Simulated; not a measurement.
# Cs2Pt3Pd4, r2SCAN: a self-consistent calculation at fixed positions

Program: an electronic-structure code (development build), plane waves with its own PAW datasets. The cell is a known structure type with other elements put in, at an estimated volume. It was generated, and needn't be a real material.

## Input

Lengths are in Å, energies in eV and positions fractional. Keys for the starting density, mixing and convergence are left out.

```yaml
crystal:
  lattice:
    - [-3.08394585, 5.23160694, 0.0]
    - [3.08394585, 0.0, 6.41885384]
    - [3.08394585, 5.23160694, 0.0]
  atoms:
    - { symbol: Cs, position: [0.343, 0.686, 0.657] }
    - { symbol: Cs, position: [0.657, 0.314, 0.343] }
    - { symbol: Pt, position: [0.0, 0.0, 0.0] }
    - { symbol: Pd, position: [0.29, 0.24, 0.05] }
    - { symbol: Pd, position: [0.95, 0.24, 0.71] }
    - { symbol: Pd, position: [0.71, 0.76, 0.95] }
    - { symbol: Pd, position: [0.05, 0.76, 0.29] }
    - { symbol: Pt, position: [0.0, 0.0, 0.5] }
    - { symbol: Pt, position: [0.5, 0.0, 0.0] }
kpoints:
  mp_grid: { grid: [4, 3, 4], shift: [0.5, 0.5, 0.5] }
magnetization:
  spin_polarized: false
scf:
  occupations: { method: fermi_dirac }
  lower_state_search: "off"
hamiltonian:
  pseudopotentials: { kind: paw }
  xc: r2scan
basis:
  ecutwfc: 500
```

## Result

- Free energy: -76918.4848 eV per cell, -8546.4983 eV per atom (its zero depends on the PAW datasets)
- Energy extrapolated to zero smearing: -76918.4536 eV per cell
- Valence electrons: 144
- k-points at the start of the run: 16
- Spin: not polarised

Electrons near each atom are the smooth valence density's integral over a sphere (radii in Å: Cs 1.40, Pt 1.40, Pd 1.40). The spheres may overlap, only waves up to 11 Å⁻¹ are summed, and the values aren't ionic charges.

| Atom | Electrons |
|---|---|
| Cs 1 | 6.71 |
| Cs 2 | 6.71 |
| Pt 3 | 17.48 |
| Pd 4 | 17.75 |
| Pd 5 | 17.75 |
| Pd 6 | 17.75 |
| Pd 7 | 17.75 |
| Pt 8 | 17.53 |
| Pt 9 | 17.53 |

Long-wave Fourier components of the smooth valence density, as its integral over the cell times exp(-iG·r), in electrons:

| h k l | d, Å | Re | Im |
|---|---|---|---|
| 0 1 0 | 6.419 | 47.0 | 0.00 |
| 1 0 1 | 5.232 | -36.2 | 0.00 |
| 0 0 1 | 4.910 | 29.8 | 0.00 |
| 1 0 0 | 4.910 | 29.8 | 0.00 |
| 1 -1 0 | 4.910 | 29.8 | 0.00 |
| 0 1 1 | 4.910 | 29.8 | 0.00 |
| 1 1 1 | 4.055 | -19.1 | 0.00 |
| 1 -1 1 | 4.055 | -19.1 | 0.00 |
| 0 1 -1 | 3.333 | 3.50 | 0.00 |
| 1 1 0 | 3.333 | 3.50 | 0.00 |
| 1 -2 0 | 3.333 | 3.50 | 0.00 |
| 0 2 1 | 3.333 | 3.50 | 0.00 |
| 0 2 0 | 3.209 | -18.8 | 0.00 |
| 1 -1 -1 | 3.084 | 42.6 | 0.00 |

This state isn't known to be the ground state.
